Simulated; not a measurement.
# Ni4As4, a composed functional: a self-consistent calculation at fixed positions

Program: an electronic-structure code (development build), plane waves with its own PAW datasets. The cell is a known structure type with other elements put in, at an estimated volume. It was generated, and needn't be a real material.

## Input

Lengths are in Å, energies in eV and positions fractional. Keys for the starting density, mixing and convergence are left out.

```yaml
crystal:
  lattice:
    - [5.367283, 0.0, 0.0]
    - [0.0, 5.945242, 0.0]
    - [0.0, 0.0, 3.326076]
  atoms:
    - { symbol: Ni, position: [0.00316, 0.19929, 0.25] }
    - { symbol: Ni, position: [0.99684, 0.80071, 0.75] }
    - { symbol: Ni, position: [0.49684, 0.69929, 0.75] }
    - { symbol: Ni, position: [0.50316, 0.30071, 0.25] }
    - { symbol: As, position: [0.19923, 0.57736, 0.2512] }
    - { symbol: As, position: [0.80077, 0.42264, 0.7512] }
    - { symbol: As, position: [0.30077, 0.07736, 0.7512] }
    - { symbol: As, position: [0.69923, 0.92264, 0.2512] }
kpoints:
  mp_grid: { grid: [4, 3, 5], shift: [0.5, 0.0, 0.5] }
magnetization:
  spin_polarized: false
scf:
  occupations: { method: methfessel_paxton, width: 0.0246 }
  lower_state_search: "off"
hamiltonian:
  pseudopotentials: { kind: paw }
  xc: { exchange: { rpw86: 0.77, b88: 0.23 }, correlation: pbe }
basis:
  ecutwfc: 420
```

## Result

- Free energy: -42985.0709 eV per cell, -5373.1339 eV per atom (its zero depends on the PAW datasets)
- Energy extrapolated to zero smearing: -42985.0706 eV per cell
- Valence electrons: 132
- k-points at the start of the run: 12
- Spin: not polarised

Electrons near each atom are the smooth valence density's integral over a sphere (radii in Å: Ni 1.38, As 1.40). The spheres may overlap, only waves up to 11 Å⁻¹ are summed, and the values aren't ionic charges.

| Atom | Electrons |
|---|---|
| Ni 1 | 18.12 |
| Ni 2 | 18.12 |
| Ni 3 | 18.12 |
| Ni 4 | 18.12 |
| As 5 | 14.39 |
| As 6 | 14.39 |
| As 7 | 14.39 |
| As 8 | 14.39 |

Long-wave Fourier components of the smooth valence density, as the integral over the cell of the density times exp(-iG·r), in electrons:

| h k l | d, Å | Re | Im |
|---|---|---|---|
| 1 1 0 | 3.984 | 6.09 | 0.00 |
| 1 -1 0 | 3.984 | 6.09 | 0.00 |
| 0 2 0 | 2.973 | -21.2 | 0.00 |
| 0 1 1 | 2.903 | -32.6 | -0.14 |
| 0 1 -1 | 2.903 | 32.6 | -0.14 |
| 2 0 0 | 2.684 | 21.6 | 0.00 |
| 1 2 0 | 2.600 | -29.0 | 0.00 |
| 1 -2 0 | 2.600 | 29.0 | 0.00 |
| 1 1 1 | 2.553 | 29.7 | -0.23 |
| 1 1 -1 | 2.553 | -29.7 | -0.23 |
| 1 -1 1 | 2.553 | 29.7 | -0.23 |
| 1 -1 -1 | 2.553 | -29.7 | -0.23 |
| 2 1 0 | 2.446 | 7.85 | 0.00 |
| 2 -1 0 | 2.446 | -7.85 | 0.00 |

This state isn't known to be the ground state. Spin polarisation was switched off, and a magnetic state may lie much lower.
